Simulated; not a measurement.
# Pb2Cl2F2, a composed functional: a self-consistent calculation at fixed positions

Program: an electronic-structure code (development build), plane waves with its own PAW datasets. The cell is a known structure type with other elements put in, at an estimated volume, with no exact symmetry. It was generated, and needn't be a real material.

## Input

Lengths are in Å, energies in eV and positions fractional. Keys for the starting density, mixing and convergence are left out.

```yaml
crystal:
  lattice:
    - [4.02012151, 0.1180913, -0.00024928]
    - [0.1180913, 3.98390307, 0.01856905]
    - [-0.00043898, 0.03273544, 7.0318215]
  atoms:
    - { symbol: Pb, position: [0.026136, 0.455891, 0.219463] }
    - { symbol: Pb, position: [0.524842, 0.036722, 0.775286] }
    - { symbol: Cl, position: [0.013316, 0.434779, 0.646515] }
    - { symbol: Cl, position: [0.538462, 0.02842, 0.337828] }
    - { symbol: F, position: [0.497794, 0.483145, 0.002964] }
    - { symbol: F, position: [0.003236, 0.982971, 0.012203] }
kpoints:
  mp_grid: { grid: [5, 5, 3], shift: [0.0, 0.5, 0.0] }
magnetization:
  spin_polarized: false
scf:
  occupations: { method: methfessel_paxton, width: 0.0207 }
  lower_state_search: "off"
hamiltonian:
  pseudopotentials: { kind: paw }
  xc:
    exchange: { pbe: { weight: 1.0, kappa: 0.63, mu: 0.1649 } }
    correlation: lyp
basis:
  ecutwfc: 420
```

## Result

- Free energy: -27331.2415 eV per cell, -4555.2069 eV per atom (its zero depends on the PAW datasets)
- Energy extrapolated to zero smearing: -27331.2415 eV per cell
- Valence electrons: 56
- k-points at the start of the run: 38
- Spin: not polarised

Electrons near each atom are the smooth valence density's integral over a sphere (radii in Å: Pb 1.40, Cl 1.28, F 0.96). The spheres may overlap, only waves up to 11 Å⁻¹ are summed, and the values aren't ionic charges.

| Atom | Electrons |
|---|---|
| Pb 1 | 11.85 |
| Pb 2 | 11.83 |
| Cl 3 | 6.27 |
| Cl 4 | 6.27 |
| F 5 | 6.68 |
| F 6 | 6.68 |

Long-wave Fourier components of the smooth valence density, as its integral over the cell times exp(-iG·r), in electrons:

| h k l | d, Å | Re | Im |
|---|---|---|---|
| 0 0 1 | 7.032 | 10.7 | -0.95 |
| 1 0 0 | 4.015 | 0.11 | 0.47 |
| 0 1 0 | 3.979 | 0.45 | -7.40 |
| 0 0 2 | 3.516 | -7.42 | -1.92 |
| 1 0 -1 | 3.487 | 1.39 | 9.44 |
| 1 0 1 | 3.486 | -1.66 | -10.6 |
| 0 1 1 | 3.477 | 0.25 | 9.96 |
| 0 1 -1 | 3.449 | -0.46 | -8.48 |
| 1 1 0 | 2.913 | -9.47 | 3.31 |
| 1 -1 0 | 2.746 | -8.35 | 2.92 |
| 1 1 1 | 2.697 | 9.93 | 1.24 |
| 1 1 -1 | 2.685 | 12.5 | 1.27 |
| 0 1 2 | 2.647 | -1.61 | 12.3 |
| 1 0 -2 | 2.646 | 2.13 | 9.80 |

This state isn't known to be the ground state.
